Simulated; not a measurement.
# Sr2F2Cl, r2SCAN: a self-consistent calculation at fixed positions

Program: an electronic-structure code (development build), plane waves with its own PAW datasets. The cell is a crystal's, with a point defect. It was generated, and needn't be a real material.

## Input

Lengths are in Å, energies in eV and positions fractional. Keys for the starting density, mixing and convergence are left out.

```yaml
crystal:
  lattice:
    - [3.999262, -0.113814, 0.013964]
    - [-0.113814, 4.095216, -0.08694]
    - [0.023549, -0.146615, 6.720661]
  atoms:
    - { symbol: Sr, position: [0.210766, 0.250092, 0.216991] }
    - { symbol: Sr, position: [0.76106, 0.765407, 0.785846] }
    - { symbol: F, position: [0.791199, 0.248984, 0.999418] }
    - { symbol: F, position: [0.23383, 0.755694, 0.991068] }
    - { symbol: Cl, position: [0.278864, 0.229048, 0.620561] }
kpoints:
  mp_grid: { grid: [5, 5, 3], shift: [0.0, 0.5, 0.0] }
magnetization:
  spin_polarized: false
scf:
  occupations: { method: fermi_dirac, width: 0.033 }
  lower_state_search: "off"
hamiltonian:
  pseudopotentials: { kind: paw }
  xc: r2scan
basis:
  ecutwfc: 500
```

## Result

- Free energy: -9823.6420 eV per cell, -1964.7284 eV per atom (its zero depends on the PAW datasets)
- Energy extrapolated to zero smearing: -9823.6396 eV per cell
- Valence electrons: 41
- k-points at the start of the run: 38
- Spin: not polarised

Electrons near each atom are the smooth valence density's integral over a sphere (radii in Å: Sr 1.40, F 0.96, Cl 1.28). The spheres may overlap, only waves up to 11 Å⁻¹ are summed, and the values aren't ionic charges.

| Atom | Electrons |
|---|---|
| Sr 1 | 8.08 |
| Sr 2 | 8.04 |
| F 3 | 6.77 |
| F 4 | 6.76 |
| Cl 5 | 6.30 |

Long-wave Fourier components of the smooth valence density, as its integral over the cell times exp(-iG·r), in electrons:

| h k l | d, Å | Re | Im |
|---|---|---|---|
| 0 0 1 | 6.716 | 12.5 | 4.53 |
| 0 1 0 | 4.088 | 1.51 | -4.82 |
| 1 0 0 | 3.994 | 3.27 | -4.70 |
| 0 1 -1 | 3.560 | 8.05 | 2.24 |
| 1 0 1 | 3.441 | -4.08 | 1.55 |
| 0 1 1 | 3.427 | -7.85 | 3.96 |
| 1 0 -1 | 3.425 | 10.1 | 4.32 |
| 0 0 2 | 3.358 | 2.42 | -3.10 |
| 1 -1 0 | 2.940 | 1.54 | 0.86 |
| 1 1 0 | 2.780 | -1.03 | -1.16 |
| 1 -1 1 | 2.728 | -9.14 | 3.35 |
| 1 -1 -1 | 2.660 | -12.0 | -0.14 |
| 0 1 -2 | 2.651 | 6.69 | 0.05 |
| 1 1 -1 | 2.592 | 12.1 | 0.51 |

This state isn't known to be the ground state.
